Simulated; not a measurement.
# NiV2Se4, r2SCAN +U: a self-consistent calculation at fixed positions

Program: an electronic-structure code (development build), plane waves with its own PAW datasets. The cell is a slab in vacuum. It was generated, and needn't be a real material.

## Input

Lengths are in Å, energies in eV and positions fractional. Keys for the starting density, mixing and convergence are left out.

```yaml
crystal:
  lattice:
    - [3.54922, 0.0, 0.0]
    - [1.780214, 3.136389, 0.0]
    - [0.0, 0.0, 21.821735]
  atoms:
    - { symbol: Ni, position: [0.922741, 0.045483, 0.272546], spin: 2.0 }
    - { symbol: V, position: [0.998212, 0.959249, 0.131274], spin: 2.0 }
    - { symbol: V, position: [0.860849, 0.210034, 0.413446], spin: 2.0 }
    - { symbol: Se, position: [0.646901, 0.701284, 0.083984], spin: 0.0 }
    - { symbol: Se, position: [0.242077, 0.456263, 0.467587], spin: 0.0 }
    - { symbol: Se, position: [0.611113, 0.733346, 0.334035], spin: 0.0 }
    - { symbol: Se, position: [0.307633, 0.372744, 0.210272], spin: 0.0 }
kpoints:
  mp_grid: { grid: [6, 6, 1], shift: [0.0, 0.0, 0.0] }
magnetization:
  spin_polarized: true
scf:
  occupations: { method: fermi_dirac }
hamiltonian:
  pseudopotentials: { kind: paw }
  xc: r2scan
  hubbard:
    projectors: all-electron-ortho-atomic
    sites:
      - { species: Ni, l: d, u_eff: 6.14 }
      - { species: V, l: d, u_eff: 3.15 }
basis:
  ecutwfc: 500
```

## Result

- Free energy: -33589.3710 eV per cell, -4798.4816 eV per atom (its zero depends on the PAW datasets)
- Energy extrapolated to zero smearing: -33589.3701 eV per cell
- Valence electrons: 108
- k-points at the start of the run: 20
- Spin: collinear
- Total spin moment of the cell: about 2.0 μB

Electrons near each atom are the smooth valence density's integral over a sphere (radii in Å: Ni 1.38, V 1.40, Se 1.40). The spheres may overlap, only waves up to 11 Å⁻¹ are summed, and the values aren't ionic charges. The spin moments are the program's own, from other spheres that don't overlap.

| Atom | Electrons | Spin moment, μB |
|---|---|---|
| Ni 1 | 17.58 | -1.54 |
| V 2 | 12.50 | 1.66 |
| V 3 | 12.35 | 1.74 |
| Se 4 | 15.52 | -0.08 |
| Se 5 | 15.38 | -0.10 |
| Se 6 | 15.41 | -0.11 |
| Se 7 | 15.37 | -0.11 |

Long-wave Fourier components of the smooth valence density, as its integral over the cell times exp(-iG·r), in electrons:

| h k l | d, Å | Re | Im |
|---|---|---|---|
| 0 0 1 | 21.822 | -10.7 | -74.0 |
| 0 0 2 | 10.911 | -11.3 | 2.22 |
| 0 0 3 | 7.274 | -9.18 | -16.3 |
| 0 0 4 | 5.455 | -0.66 | 0.02 |
| 0 0 5 | 4.364 | -18.7 | -17.6 |
| 0 0 6 | 3.637 | -13.5 | 18.3 |
| 0 1 0 | 3.136 | 0.28 | 0.83 |
| 0 0 7 | 3.117 | -2.28 | 0.33 |
| 0 1 1 | 3.104 | 8.37 | 6.05 |
| 0 1 -1 | 3.104 | 8.12 | 21.4 |
| 1 1 0 | 3.091 | 8.19 | 3.66 |
| 1 0 0 | 3.087 | 7.28 | 7.47 |
| 1 1 1 | 3.061 | -1.17 | -16.0 |
| 1 1 -1 | 3.061 | -4.80 | 2.44 |

This state isn't known to be the ground state.
